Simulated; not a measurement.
# Rh3La, a composed functional: a self-consistent calculation at fixed positions

Program: an electronic-structure code (development build), plane waves with its own PAW datasets. The cell is a known structure type with other elements put in, then strained and with its atoms displaced. It was generated, and needn't be a real material.

## Input

Lengths are in Å, energies in eV and positions fractional. Keys for the starting density, mixing and convergence are left out.

```yaml
crystal:
  lattice:
    - [4.128182, -0.080332, -0.075252]
    - [-0.080332, 4.212916, 0.078882]
    - [-0.075252, 0.078882, 4.074573]
  atoms:
    - { symbol: Rh, position: [0.983961, 0.507902, 0.499203] }
    - { symbol: Rh, position: [0.494183, 0.004724, 0.493164] }
    - { symbol: Rh, position: [0.495379, 0.499655, 0.991938] }
    - { symbol: La, position: [0.992173, 0.99692, 0.005733] }
kpoints:
  mp_grid: { grid: [3, 3, 3], shift: [0, 0, 0] }
magnetization:
  spin_polarized: false
scf:
  occupations: { method: gaussian, width: 0.1202 }
hamiltonian:
  pseudopotentials: { kind: paw }
  xc:
    exchange: hjs_pbesol
    correlation: pbesol
    exx: { coeff: 0.211, omega: 0.233 }
basis:
  ecutwfc: 420
```

## Result

The hybrid ran on the mesh above. Its free energy and density were then corrected to a 5×4×5 mesh, by adding the change that a PBEsol run showed between the two meshes.

- Free energy: -25251.6958 eV per cell, -6312.9239 eV per atom (its zero depends on the PAW datasets)
- Valence electrons: 62
- k-points at the start of the run: 14
- Spin: not polarised

Electrons near each atom are the smooth valence density's integral over a sphere (radii in Å: Rh 1.40, La 1.40). The spheres may overlap, only waves up to 11 Å⁻¹ are summed, and the values aren't ionic charges.

| Atom | Electrons |
|---|---|
| Rh 1 | 16.24 |
| Rh 2 | 16.26 |
| Rh 3 | 16.23 |
| La 4 | 8.48 |

Long-wave Fourier components of the smooth valence density, as its integral over the cell times exp(-iG·r), in electrons:

| h k l | d, Å | Re | Im |
|---|---|---|---|
| 0 1 0 | 4.208 | -6.98 | 0.36 |
| 1 0 0 | 4.124 | -7.05 | 0.77 |
| 0 0 1 | 4.070 | -6.99 | -0.19 |
| 1 -1 0 | 3.002 | -6.57 | -1.92 |
| 0 1 1 | 2.982 | -6.69 | -1.25 |
| 1 0 -1 | 2.950 | -6.63 | -0.52 |
| 1 1 0 | 2.892 | -6.64 | -0.02 |
| 0 1 -1 | 2.873 | -6.60 | 0.89 |
| 1 0 1 | 2.847 | -6.53 | -1.03 |
| 1 -1 -1 | 2.479 | 29.2 | 1.46 |
| 1 1 1 | 2.358 | 27.4 | 1.64 |
| 1 -1 1 | 2.358 | 27.3 | 2.84 |
| 1 1 -1 | 2.357 | 27.4 | 0.16 |
| 0 2 0 | 2.104 | 23.2 | -1.05 |

This state isn't known to be the ground state.
